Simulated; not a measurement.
# Mn3Pd6, PBE: a self-consistent calculation at fixed positions

Program: an electronic-structure code (development build), plane waves with its own PAW datasets. The cell is a slab in vacuum. It was generated, and needn't be a real material.

## Input

Lengths are in Å, energies in eV and positions fractional. Keys for the starting density, mixing and convergence are left out.

```yaml
crystal:
  lattice:
    - [4.471485, 0.0, 0.0]
    - [-1.001264, -2.874577, 0.0]
    - [0.0, 0.0, 21.3615]
  atoms:
    - { symbol: Mn, position: [0.196291, 0.115834, 0.110995] }
    - { symbol: Mn, position: [0.591552, 0.226241, 0.254136] }
    - { symbol: Mn, position: [0.859746, 0.392152, 0.397694] }
    - { symbol: Pd, position: [0.831701, 0.471382, 0.072258] }
    - { symbol: Pd, position: [0.191987, 0.636933, 0.213293] }
    - { symbol: Pd, position: [0.430249, 0.805121, 0.343082] }
    - { symbol: Pd, position: [0.372361, 0.647634, 0.015084] }
    - { symbol: Pd, position: [0.635618, 0.81036, 0.166175] }
    - { symbol: Pd, position: [0.975155, 0.9995, 0.298749] }
kpoints:
  mp_grid: { grid: [4, 6, 1], shift: [0.5, 0.0, 0.0] }
magnetization:
  spin_polarized: false
scf:
  occupations: { method: fermi_dirac }
  lower_state_search: "off"
hamiltonian:
  pseudopotentials: { kind: paw }
  xc: pbe
basis:
  ecutwfc: 420
```

## Result

- Free energy: -53523.7911 eV per cell, -5947.0879 eV per atom (its zero depends on the PAW datasets)
- Energy extrapolated to zero smearing: -53523.4698 eV per cell
- Valence electrons: 153
- k-points at the start of the run: 12
- Spin: not polarised

Electrons near each atom are the smooth valence density's integral over a sphere (radii in Å: Mn 1.40, Pd 1.40). The spheres may overlap, only waves up to 11 Å⁻¹ are summed, and the values aren't ionic charges.

| Atom | Electrons |
|---|---|
| Mn 1 | 14.85 |
| Mn 2 | 15.42 |
| Mn 3 | 14.17 |
| Pd 4 | 17.57 |
| Pd 5 | 18.06 |
| Pd 6 | 17.60 |
| Pd 7 | 17.18 |
| Pd 8 | 17.98 |
| Pd 9 | 17.82 |

Long-wave Fourier components of the smooth valence density, as its integral over the cell times exp(-iG·r), in electrons:

| h k l | d, Å | Re | Im |
|---|---|---|---|
| 0 0 1 | 21.361 | 30.7 | -107 |
| 0 0 2 | 10.681 | -25.2 | -13.4 |
| 0 0 3 | 7.120 | 20.7 | -12.5 |
| 0 0 4 | 5.340 | -3.82 | -19.7 |
| 0 0 5 | 4.272 | 5.36 | -4.48 |
| 1 0 0 | 4.223 | -4.52 | 0.26 |
| 1 0 1 | 4.143 | -4.19 | -9.06 |
| 1 0 -1 | 4.143 | -9.68 | -11.9 |
| 1 0 2 | 3.927 | -3.83 | 0.00 |
| 1 0 -2 | 3.927 | 6.57 | -2.75 |
| 1 0 3 | 3.632 | 5.29 | -13.3 |
| 1 0 -3 | 3.632 | -11.6 | 6.05 |
| 0 0 6 | 3.560 | -0.22 | -13.1 |
| 1 0 4 | 3.312 | -10.2 | -16.3 |

This state isn't known to be the ground state.
